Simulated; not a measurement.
# LaI, r2SCAN: a self-consistent calculation at fixed positions

Program: an electronic-structure code (development build), plane waves with its own PAW datasets. The cell is a slab in vacuum. It was generated, and needn't be a real material.

## Input

Lengths are in Å, energies in eV and positions fractional. Keys for the starting density, mixing and convergence are left out.

```yaml
crystal:
  lattice:
    - [4.534473, 0.0, 0.0]
    - [2.248755, -3.899719, 0.0]
    - [0.0, 0.0, 16.632166]
  atoms:
    - { symbol: La, position: [0.087803, 0.09109, 0.053112] }
    - { symbol: I, position: [0.748422, 0.743573, 0.162127] }
kpoints:
  mp_grid: { grid: [5, 5, 1], shift: [0.5, 0.0, 0.0] }
magnetization:
  spin_polarized: false
scf:
  occupations: { method: fermi_dirac }
  lower_state_search: "off"
hamiltonian:
  pseudopotentials: { kind: paw }
  xc: r2scan
basis:
  ecutwfc: 500
```

## Result

- Free energy: -13793.7301 eV per cell, -6896.8650 eV per atom (its zero depends on the PAW datasets)
- Energy extrapolated to zero smearing: -13793.6581 eV per cell
- Valence electrons: 28
- k-points at the start of the run: 13
- Spin: not polarised

Electrons near each atom are the smooth valence density's integral over a sphere (radii in Å: La 1.40, I 1.40). The spheres may overlap, only waves up to 11 Å⁻¹ are summed, and the values aren't ionic charges.

| Atom | Electrons |
|---|---|
| La 1 | 8.11 |
| I 2 | 15.17 |

Long-wave Fourier components of the smooth valence density, as its integral over the cell times exp(-iG·r), in electrons:

| h k l | d, Å | Re | Im |
|---|---|---|---|
| 0 0 1 | 16.632 | 18.7 | -17.6 |
| 0 0 2 | 8.316 | 0.24 | -19.8 |
| 0 0 3 | 5.544 | -10.1 | -7.84 |
| 0 0 4 | 4.158 | -6.13 | 4.05 |
| 1 0 0 | 3.928 | 4.54 | 9.30 |
| 1 1 0 | 3.912 | -9.79 | -5.53 |
| 0 1 0 | 3.900 | 4.06 | 9.16 |
| 1 0 1 | 3.823 | 13.5 | 2.15 |
| 1 0 -1 | 3.823 | -5.12 | 5.06 |
| 1 1 1 | 3.808 | -6.23 | 4.64 |
| 1 1 -1 | 3.808 | -1.91 | -14.3 |
| 0 1 1 | 3.797 | 13.2 | 2.40 |
| 0 1 -1 | 3.797 | -5.32 | 4.60 |
| 1 0 2 | 3.552 | 11.9 | -9.87 |

This state isn't known to be the ground state.
